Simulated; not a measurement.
# Sc2O2Br2, PBE: a self-consistent calculation at fixed positions

Program: an electronic-structure code (development build), plane waves with its own PAW datasets. The cell is a known structure type with other elements put in, at an estimated volume. It was generated, and needn't be a real material.

## Input

Lengths are in Å, energies in eV and positions fractional. Keys for the starting density, mixing and convergence are left out.

```yaml
crystal:
  lattice:
    - [4.046483, 0.0, 0.0]
    - [0.0, 3.385512, 0.0]
    - [0.0, 0.0, 8.757079]
  atoms:
    - { symbol: Sc, position: [0.25, 0.25, 0.102] }
    - { symbol: Sc, position: [0.75, 0.75, 0.898] }
    - { symbol: O, position: [0.25, 0.75, 0.965] }
    - { symbol: O, position: [0.75, 0.25, 0.035] }
    - { symbol: Br, position: [0.25, 0.75, 0.32] }
    - { symbol: Br, position: [0.75, 0.25, 0.68] }
kpoints:
  mp_grid: { grid: [5, 5, 2], shift: [0.0, 0.0, 0.0] }
magnetization:
  spin_polarized: false
scf:
  occupations: { method: fermi_dirac }
  lower_state_search: "off"
hamiltonian:
  pseudopotentials: { kind: paw }
  xc: pbe
basis:
  ecutwfc: 420
```

## Result

- Free energy: -10984.2940 eV per cell, -1830.7157 eV per atom (its zero depends on the PAW datasets)
- Energy extrapolated to zero smearing: -10984.2940 eV per cell
- Valence electrons: 48
- k-points at the start of the run: 18
- Spin: not polarised

Electrons near each atom are the smooth valence density's integral over a sphere (radii in Å: Sc 1.40, O 0.95, Br 1.40). The spheres may overlap, only waves up to 11 Å⁻¹ are summed, and the values aren't ionic charges.

| Atom | Electrons |
|---|---|
| Sc 1 | 10.05 |
| Sc 2 | 10.05 |
| O 3 | 5.77 |
| O 4 | 5.77 |
| Br 5 | 6.18 |
| Br 6 | 6.18 |

Long-wave Fourier components of the smooth valence density, as the integral over the cell of the density times exp(-iG·r), in electrons:

| h k l | d, Å | Re | Im |
|---|---|---|---|
| 0 0 1 | 8.757 | 22.1 | 0.00 |
| 0 0 2 | 4.378 | 8.24 | 0.00 |
| 1 0 1 | 3.673 | -13.6 | 0.00 |
| 1 0 -1 | 3.673 | 13.6 | 0.00 |
| 0 1 1 | 3.158 | -4.08 | 0.00 |
| 0 1 -1 | 3.158 | 4.08 | 0.00 |
| 1 0 2 | 2.972 | -3.95 | 0.00 |
| 1 0 -2 | 2.972 | 3.95 | 0.00 |
| 0 0 3 | 2.919 | 8.12 | 0.00 |
| 0 1 2 | 2.678 | -17.9 | 0.00 |
| 0 1 -2 | 2.678 | 17.9 | 0.00 |
| 1 1 0 | 2.597 | 1.30 | 0.00 |
| 1 -1 0 | 2.597 | -1.30 | 0.00 |
| 1 1 1 | 2.489 | -2.36 | 0.00 |

This state isn't known to be the ground state.
